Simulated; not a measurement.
# V4Te4, PBE: a self-consistent calculation at fixed positions

Program: an electronic-structure code (development build), plane waves with its own PAW datasets. The cell is a slab in vacuum. It was generated, and needn't be a real material.

## Input

Lengths are in Å, energies in eV and positions fractional. Keys for the starting density, mixing and convergence are left out.

```yaml
crystal:
  lattice:
    - [3.921111, 0.0, 0.0]
    - [0.018344, 6.081458, 0.0]
    - [0.0, 0.0, 18.076987]
  atoms:
    - { symbol: V, position: [0.089365, 0.992355, 0.023229] }
    - { symbol: V, position: [0.584068, 0.971407, 0.231447] }
    - { symbol: V, position: [0.052413, 0.499001, 0.038855] }
    - { symbol: V, position: [0.594748, 0.465551, 0.230386] }
    - { symbol: Te, position: [0.586642, 0.200505, 0.093238] }
    - { symbol: Te, position: [0.129932, 0.159261, 0.294714] }
    - { symbol: Te, position: [0.069294, 0.769757, 0.170309] }
    - { symbol: Te, position: [0.62385, 0.774687, 0.332911] }
kpoints:
  mp_grid: { grid: [5, 3, 1], shift: [0.5, 0.0, 0.0] }
magnetization:
  spin_polarized: false
scf:
  occupations: { method: cold, width: 0.0193 }
  lower_state_search: "off"
hamiltonian:
  pseudopotentials: { kind: paw }
  xc: pbe
basis:
  ecutwfc: 420
```

## Result

- Free energy: -39561.9586 eV per cell, -4945.2448 eV per atom (its zero depends on the PAW datasets)
- Energy extrapolated to zero smearing: -39561.9579 eV per cell
- Valence electrons: 116
- k-points at the start of the run: 8
- Spin: not polarised

Electrons near each atom are the smooth valence density's integral over a sphere (radii in Å: V 1.40, Te 1.40). The spheres may overlap, only waves up to 11 Å⁻¹ are summed, and the values aren't ionic charges.

| Atom | Electrons |
|---|---|
| V 1 | 11.82 |
| V 2 | 12.99 |
| V 3 | 11.70 |
| V 4 | 11.90 |
| Te 5 | 14.24 |
| Te 6 | 14.28 |
| Te 7 | 14.28 |
| Te 8 | 14.39 |

Long-wave Fourier components of the smooth valence density, as the integral over the cell of the density times exp(-iG·r), in electrons:

| h k l | d, Å | Re | Im |
|---|---|---|---|
| 0 0 1 | 18.077 | 36.6 | -81.6 |
| 0 0 2 | 9.039 | -23.7 | -20.6 |
| 0 1 0 | 6.082 | 15.5 | 2.68 |
| 0 0 3 | 6.026 | 18.5 | 5.53 |
| 0 1 1 | 5.764 | 6.29 | -19.0 |
| 0 1 -1 | 5.764 | -3.62 | 4.33 |
| 0 1 2 | 5.046 | -11.4 | -5.65 |
| 0 1 -2 | 5.046 | 0.15 | -10.5 |
| 0 0 4 | 4.519 | 18.6 | -24.4 |
| 0 1 3 | 4.280 | 1.32 | -1.36 |
| 0 1 -3 | 4.280 | 11.2 | -8.34 |
| 1 0 0 | 3.921 | 0.98 | 3.01 |
| 1 0 1 | 3.832 | 20.4 | 2.92 |
| 1 0 -1 | 3.832 | 6.80 | -14.7 |

This state isn't known to be the ground state.
